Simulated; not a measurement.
# Ag2Ga2Se4, PBEsol: a self-consistent calculation at fixed positions

Program: an electronic-structure code (development build), plane waves with its own PAW datasets. The cell is a known structure type with other elements put in, at an estimated volume. It was generated, and needn't be a real material.

## Input

Lengths are in Å, energies in eV and positions fractional. Keys for the starting density, mixing and convergence are left out.

```yaml
crystal:
  lattice:
    - [0.0, 5.708796, 0.0]
    - [5.708796, 0.0, 0.0]
    - [2.854398, 2.854398, -5.601003]
  atoms:
    - { symbol: Ag, position: [0.0, 0.0, 0.0], spin: 0.125 }
    - { symbol: Ag, position: [0.75, 0.25, 0.5], spin: 0.125 }
    - { symbol: Ga, position: [0.5, 0.5, 0.0], spin: 0.125 }
    - { symbol: Ga, position: [0.25, 0.75, 0.5], spin: 0.125 }
    - { symbol: Se, position: [0.375, 0.37562, 0.75], spin: 0.125 }
    - { symbol: Se, position: [0.62438, 0.125, 0.25], spin: 0.125 }
    - { symbol: Se, position: [0.875, 0.87438, 0.75], spin: 0.125 }
    - { symbol: Se, position: [0.12562, 0.625, 0.25], spin: 0.125 }
kpoints:
  mp_grid: { grid: [4, 4, 3], shift: [0.5, 0.5, 0.0] }
magnetization:
  spin_polarized: true
scf:
  occupations: { method: fermi_dirac, width: 0.0405 }
hamiltonian:
  pseudopotentials: { kind: paw }
  xc: pbesol
basis:
  ecutwfc: 420
total_charge: 1.0
```

## Result

- Free energy: -44239.3130 eV per cell, -5529.9141 eV per atom (its zero depends on the PAW datasets)
- Energy extrapolated to zero smearing: -44239.2990 eV per cell
- Valence electrons: 127
- k-points at the start of the run: 16
- Spin: collinear, with every site's spin moment under 0.01 μB

Electrons near each atom are the smooth valence density's integral over a sphere (radii in Å: Ag 1.40, Ga 1.40, Se 1.40). The spheres may overlap, only waves up to 11 Å⁻¹ are summed, and the values aren't ionic charges.

| Atom | Electrons |
|---|---|
| Ag 1 | 18.23 |
| Ag 2 | 18.23 |
| Ga 3 | 12.01 |
| Ga 4 | 12.01 |
| Se 5 | 15.08 |
| Se 6 | 15.08 |
| Se 7 | 15.08 |
| Se 8 | 15.08 |

Long-wave Fourier components of the smooth valence density, as its integral over the cell times exp(-iG·r), in electrons:

| h k l | d, Å | Re | Im |
|---|---|---|---|
| 0 1 0 | 5.086 | 5.07 | -5.07 |
| 0 1 1 | 5.086 | 5.07 | 5.07 |
| 1 0 0 | 5.086 | 5.07 | 5.07 |
| 1 0 1 | 5.086 | 5.07 | -5.07 |
| 1 1 0 | 3.275 | 45.5 | 45.8 |
| 1 1 2 | 3.275 | 45.5 | -45.8 |
| 1 -1 1 | 3.275 | 45.5 | 45.8 |
| 1 -1 -1 | 3.275 | 45.5 | -45.8 |
| 0 1 2 | 3.125 | 3.86 | -3.86 |
| 0 1 -1 | 3.125 | 3.86 | 3.86 |
| 1 0 2 | 3.125 | 3.86 | 3.86 |
| 1 0 -1 | 3.125 | 3.86 | -3.86 |
| 0 2 1 | 2.854 | -0.15 | 0.00 |
| 2 0 1 | 2.854 | -0.15 | 0.00 |

This state isn't known to be the ground state.
